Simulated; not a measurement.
# Pd4As4S4, r2SCAN: a self-consistent calculation at fixed positions

Program: an electronic-structure code (development build), plane waves with its own PAW datasets. The cell matches entry 9012262 of the Crystallography Open Database, at 0.982 times its volume per atom.

## Input

Lengths are in Å, energies in eV and positions fractional. Keys for the starting density, mixing and convergence are left out.

```yaml
crystal:
  lattice:
    - [5.915518, 0.0, 0.0]
    - [0.0, 5.915518, 0.0]
    - [0.0, 0.0, 5.915518]
  atoms:
    - { symbol: Pd, position: [0.9997, 0.9997, 0.9997] }
    - { symbol: Pd, position: [0.5003, 0.0003, 0.4997] }
    - { symbol: Pd, position: [0.4997, 0.5003, 0.0003] }
    - { symbol: Pd, position: [0.0003, 0.4997, 0.5003] }
    - { symbol: As, position: [0.6129, 0.6129, 0.6129] }
    - { symbol: As, position: [0.8871, 0.3871, 0.1129] }
    - { symbol: As, position: [0.1129, 0.8871, 0.3871] }
    - { symbol: As, position: [0.3871, 0.1129, 0.8871] }
    - { symbol: S, position: [0.3919, 0.3919, 0.3919] }
    - { symbol: S, position: [0.1081, 0.6081, 0.8919] }
    - { symbol: S, position: [0.8919, 0.1081, 0.6081] }
    - { symbol: S, position: [0.6081, 0.8919, 0.1081] }
kpoints:
  mp_grid: { grid: [3, 3, 3], shift: [0.0, 0.0, 0.0] }
magnetization:
  spin_polarized: false
scf:
  occupations: { method: fermi_dirac }
  lower_state_search: "off"
hamiltonian:
  pseudopotentials: { kind: paw }
  xc: r2scan
basis:
  ecutwfc: 500
```

## Result

- Free energy: -51029.4203 eV per cell, -4252.4517 eV per atom (its zero depends on the PAW datasets)
- Energy extrapolated to zero smearing: -51029.3351 eV per cell
- Valence electrons: 156
- k-points at the start of the run: 4
- Spin: not polarised

Electrons near each atom are the smooth valence density's integral over a sphere (radii in Å: Pd 1.40, As 1.40, S 1.32). The spheres may overlap, only waves up to 11 Å⁻¹ are summed, and the values aren't ionic charges.

| Atom | Electrons |
|---|---|
| Pd 1 | 17.52 |
| Pd 2 | 17.52 |
| Pd 3 | 17.52 |
| Pd 4 | 17.52 |
| As 5 | 14.21 |
| As 6 | 14.21 |
| As 7 | 14.21 |
| As 8 | 14.21 |
| S 9 | 5.45 |
| S 10 | 5.45 |
| S 11 | 5.45 |
| S 12 | 5.45 |

Long-wave Fourier components of the smooth valence density, as its integral over the cell times exp(-iG·r), in electrons:

| h k l | d, Å | Re | Im |
|---|---|---|---|
| 0 1 1 | 4.183 | 0.00 | -15.9 |
| 0 1 -1 | 4.183 | 0.00 | -15.9 |
| 1 0 1 | 4.183 | 0.00 | -15.9 |
| 1 0 -1 | 4.183 | 0.00 | 15.9 |
| 1 1 0 | 4.183 | 0.00 | -15.9 |
| 1 -1 0 | 4.183 | 0.00 | -15.9 |
| 1 1 1 | 3.415 | 26.3 | -8.85 |
| 1 1 -1 | 3.415 | 26.3 | 8.85 |
| 1 -1 1 | 3.415 | 26.3 | 8.85 |
| 1 -1 -1 | 3.415 | 26.3 | -8.85 |
| 0 0 2 | 2.958 | 54.1 | 0.00 |
| 0 2 0 | 2.958 | 54.1 | 0.00 |
| 2 0 0 | 2.958 | 54.1 | 0.00 |
| 0 1 2 | 2.646 | 0.00 | 21.3 |

This state isn't known to be the ground state.
